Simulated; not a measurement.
# Mg4Pt2Si2, HSE06: a self-consistent calculation at fixed positions

Program: an electronic-structure code (development build), plane waves with its own PAW datasets. The cell matches entry 9007784 of the Crystallography Open Database, at 0.974 times its volume per atom.

## Input

Lengths are in Å, energies in eV and positions fractional. Keys for the starting density, mixing and convergence are left out.

```yaml
crystal:
  lattice:
    - [2.108123, 3.651374, 0.0]
    - [-2.108123, 3.651374, 0.0]
    - [0.0, 0.0, 8.466189]
  atoms:
    - { symbol: Mg, position: [0.33333, 0.33334, 0.5782] }
    - { symbol: Mg, position: [0.66666, 0.66667, 0.0782] }
    - { symbol: Mg, position: [0.33333, 0.33334, 0.9218] }
    - { symbol: Mg, position: [0.66667, 0.66667, 0.4218] }
    - { symbol: Pt, position: [0.33333, 0.33334, 0.25] }
    - { symbol: Pt, position: [0.66666, 0.66667, 0.75] }
    - { symbol: Si, position: [0.0, 0.0, 0.25] }
    - { symbol: Si, position: [0.0, 0.0, 0.75] }
kpoints:
  mp_grid: { grid: [3, 3, 1], shift: [0, 0, 0] }
magnetization:
  spin_polarized: false
scf:
  occupations: { method: fermi_dirac, width: 0.0916 }
hamiltonian:
  pseudopotentials: { kind: paw }
  xc: hse06
basis:
  ecutwfc: 420
```

## Result

The hybrid ran on the mesh above. Its free energy and density were then corrected to a 5×5×2 mesh, by adding the change that a PBE run showed between the two meshes.

- Free energy: -34024.6933 eV per cell, -4253.0867 eV per atom (its zero depends on the PAW datasets)
- Valence electrons: 84
- k-points at the start of the run: 3
- Spin: not polarised

Electrons near each atom are the smooth valence density's integral over a sphere (radii in Å: Mg 1.40, Pt 1.40, Si 1.40). The spheres may overlap, only waves up to 11 Å⁻¹ are summed, and the values aren't ionic charges.

| Atom | Electrons |
|---|---|
| Mg 1 | 9.17 |
| Mg 2 | 9.17 |
| Mg 3 | 9.17 |
| Mg 4 | 9.17 |
| Pt 5 | 17.33 |
| Pt 6 | 17.33 |
| Si 7 | 3.57 |
| Si 8 | 3.57 |

Long-wave Fourier components of the smooth valence density, as its integral over the cell times exp(-iG·r), in electrons:

| h k l | d, Å | Re | Im |
|---|---|---|---|
| 0 0 2 | 4.233 | -14.0 | 0.00 |
| 0 1 0 | 3.651 | -24.9 | 0.00 |
| 1 0 0 | 3.651 | -24.9 | 0.00 |
| 1 1 0 | 3.651 | -24.9 | 0.00 |
| 0 1 1 | 3.353 | -8.58 | 0.00 |
| 0 1 -1 | 3.353 | 8.58 | 0.00 |
| 1 0 1 | 3.353 | -8.58 | 0.00 |
| 1 0 -1 | 3.353 | 8.58 | 0.00 |
| 1 1 1 | 3.353 | 8.58 | 0.00 |
| 1 1 -1 | 3.353 | -8.58 | 0.00 |
| 0 1 2 | 2.765 | 0.84 | 0.00 |
| 0 1 -2 | 2.765 | 0.84 | 0.00 |
| 1 0 2 | 2.765 | 0.84 | 0.00 |
| 1 0 -2 | 2.765 | 0.84 | 0.00 |

This state isn't known to be the ground state.
